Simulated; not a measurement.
# Sc3Ag3Sn3, a composed functional: a self-consistent calculation at fixed positions

Program: an electronic-structure code (development build), plane waves with its own PAW datasets. The cell is strained, with displaced atoms. It was generated, and needn't be a real material.

## Input

Lengths are in Å, energies in eV and positions fractional. Keys for the starting density, mixing and convergence are left out.

```yaml
crystal:
  lattice:
    - [3.641695, 6.231026, 0.048753]
    - [-3.619377, 6.218141, 0.062362]
    - [-0.008338, 0.039305, 4.437351]
  atoms:
    - { symbol: Sc, position: [0.597253, 0.414672, 0.481919] }
    - { symbol: Sc, position: [0.432183, 0.999328, 0.509444] }
    - { symbol: Sc, position: [0.999104, 0.555697, 0.448876] }
    - { symbol: Ag, position: [0.244051, 0.759705, 0.030048] }
    - { symbol: Ag, position: [0.765903, 0.996668, 0.018589] }
    - { symbol: Ag, position: [0.9976, 0.239808, 0.055092] }
    - { symbol: Sn, position: [0.654662, 0.698758, 0.048683] }
    - { symbol: Sn, position: [0.341265, 0.330239, 0.032681] }
    - { symbol: Sn, position: [0.98114, 3.3e-05, 0.508572] }
kpoints:
  mp_grid: { grid: [3, 3, 4], shift: [0.5, 0.0, 0.0] }
magnetization:
  spin_polarized: false
scf:
  occupations: { method: cold, width: 0.044 }
  lower_state_search: "off"
hamiltonian:
  pseudopotentials: { kind: paw }
  xc:
    exchange: { pbe: { weight: 1.0, kappa: 0.686, mu: 0.1886 } }
    correlation: pbe
basis:
  ecutwfc: 420
```

## Result

- Free energy: -47061.7011 eV per cell, -5229.0779 eV per atom (its zero depends on the PAW datasets)
- Energy extrapolated to zero smearing: -47061.7012 eV per cell
- Valence electrons: 132
- k-points at the start of the run: 19
- Spin: not polarised

Electrons near each atom are the smooth valence density's integral over a sphere (radii in Å: Sc 1.40, Ag 1.40, Sn 1.40). The spheres may overlap, only waves up to 11 Å⁻¹ are summed, and the values aren't ionic charges.

| Atom | Electrons |
|---|---|
| Sc 1 | 9.39 |
| Sc 2 | 9.39 |
| Sc 3 | 9.42 |
| Ag 4 | 18.10 |
| Ag 5 | 18.22 |
| Ag 6 | 18.13 |
| Sn 7 | 12.47 |
| Sn 8 | 12.41 |
| Sn 9 | 12.42 |

Long-wave Fourier components of the smooth valence density, as the integral over the cell of the density times exp(-iG·r), in electrons:

| h k l | d, Å | Re | Im |
|---|---|---|---|
| 1 0 0 | 6.282 | 11.2 | 3.00 |
| 0 1 0 | 6.262 | 14.2 | -0.29 |
| 1 1 0 | 6.224 | 10.8 | 0.60 |
| 0 0 1 | 4.437 | 31.3 | -18.0 |
| 1 1 1 | 3.644 | -0.25 | 2.47 |
| 0 1 1 | 3.641 | 3.68 | 6.24 |
| 1 0 1 | 3.634 | 1.82 | -6.32 |
| 1 -1 0 | 3.631 | 5.77 | 17.9 |
| 1 0 -1 | 3.614 | 1.02 | 1.59 |
| 2 1 0 | 3.608 | 7.98 | -12.4 |
| 0 1 -1 | 3.599 | 5.17 | -0.92 |
| 1 2 0 | 3.597 | 8.30 | 13.3 |
| 1 1 -1 | 3.583 | 5.71 | 0.56 |
| 2 0 0 | 3.141 | 1.80 | 2.70 |

This state isn't known to be the ground state.
